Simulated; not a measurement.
# Gd4Ge4In2, PBE: a self-consistent calculation at fixed positions

Program: an electronic-structure code (development build), plane waves with its own PAW datasets. The cell is a crystal's, with a point defect. It was generated, and needn't be a real material.

## Input

Lengths are in Å, energies in eV and positions fractional. Keys for the starting density, mixing and convergence are left out.

```yaml
crystal:
  lattice:
    - [7.048929, -0.027658, 0.014506]
    - [-0.027658, 7.312411, 0.26161]
    - [0.00836, 0.150762, 4.059143]
  atoms:
    - { symbol: Gd, position: [0.192955, 0.654625, 0.494481] }
    - { symbol: Gd, position: [0.343385, 0.184297, 0.498637] }
    - { symbol: Gd, position: [0.806762, 0.328993, 0.456574] }
    - { symbol: Gd, position: [0.680792, 0.825808, 0.484883] }
    - { symbol: Ge, position: [0.005849, 0.022266, 0.989604] }
    - { symbol: In, position: [0.503398, 0.48224, 0.99708] }
    - { symbol: In, position: [0.399814, 0.904153, 0.024337] }
    - { symbol: Ge, position: [0.129826, 0.367834, 0.985711] }
    - { symbol: Ge, position: [0.629229, 0.145582, 0.982181] }
    - { symbol: Ge, position: [0.88224, 0.603692, 0.953691] }
kpoints:
  mp_grid: { grid: [3, 3, 5], shift: [0.0, 0.0, 0.0] }
magnetization:
  spin_polarized: true
scf:
  occupations: { method: fermi_dirac, width: 0.1156 }
hamiltonian:
  pseudopotentials: { kind: paw }
  xc: pbe
basis:
  ecutwfc: 420
```

## Result

- Free energy: -65708.0302 eV per cell, -6570.8030 eV per atom (its zero depends on the PAW datasets)
- Energy extrapolated to zero smearing: -65707.9336 eV per cell
- Valence electrons: 154
- k-points at the start of the run: 23
- Spin: collinear
- Total spin moment of the cell: about 0.1 μB

Electrons near each atom are the smooth valence density's integral over a sphere (radii in Å: Gd 1.40, Ge 1.40, In 1.40). The spheres may overlap, only waves up to 11 Å⁻¹ are summed, and the values aren't ionic charges. The spin moments are the program's own, from other spheres that don't overlap.

| Atom | Electrons | Spin moment, μB |
|---|---|---|
| Gd 1 | 15.84 | 6.96 |
| Gd 2 | 15.97 | -6.96 |
| Gd 3 | 15.95 | -6.92 |
| Gd 4 | 15.87 | 6.93 |
| Ge 5 | 12.79 | 0.00 |
| In 6 | 11.69 | 0.00 |
| In 7 | 11.96 | 0.00 |
| Ge 8 | 13.26 | 0.01 |
| Ge 9 | 13.46 | 0.01 |
| Ge 10 | 13.22 | -0.01 |

Long-wave Fourier components of the smooth valence density, as its integral over the cell times exp(-iG·r), in electrons:

| h k l | d, Å | Re | Im |
|---|---|---|---|
| 0 1 0 | 7.298 | -3.19 | -9.84 |
| 1 0 0 | 7.049 | -2.94 | 2.83 |
| 1 -1 0 | 5.090 | -13.1 | -0.88 |
| 1 1 0 | 5.050 | -14.3 | 3.61 |
| 0 0 1 | 4.051 | 11.7 | -0.34 |
| 0 1 1 | 3.657 | 1.17 | -8.67 |
| 0 2 0 | 3.649 | -5.05 | -2.98 |
| 2 0 0 | 3.524 | -8.51 | -1.59 |
| 1 0 1 | 3.519 | 6.47 | 4.14 |
| 1 0 -1 | 3.506 | 5.31 | -1.79 |
| 0 1 -1 | 3.437 | 2.97 | -5.13 |
| 1 -2 0 | 3.251 | 14.0 | 1.11 |
| 1 1 1 | 3.246 | 1.90 | -6.49 |
| 1 -1 -1 | 3.246 | 5.22 | -4.44 |

This state isn't known to be the ground state.
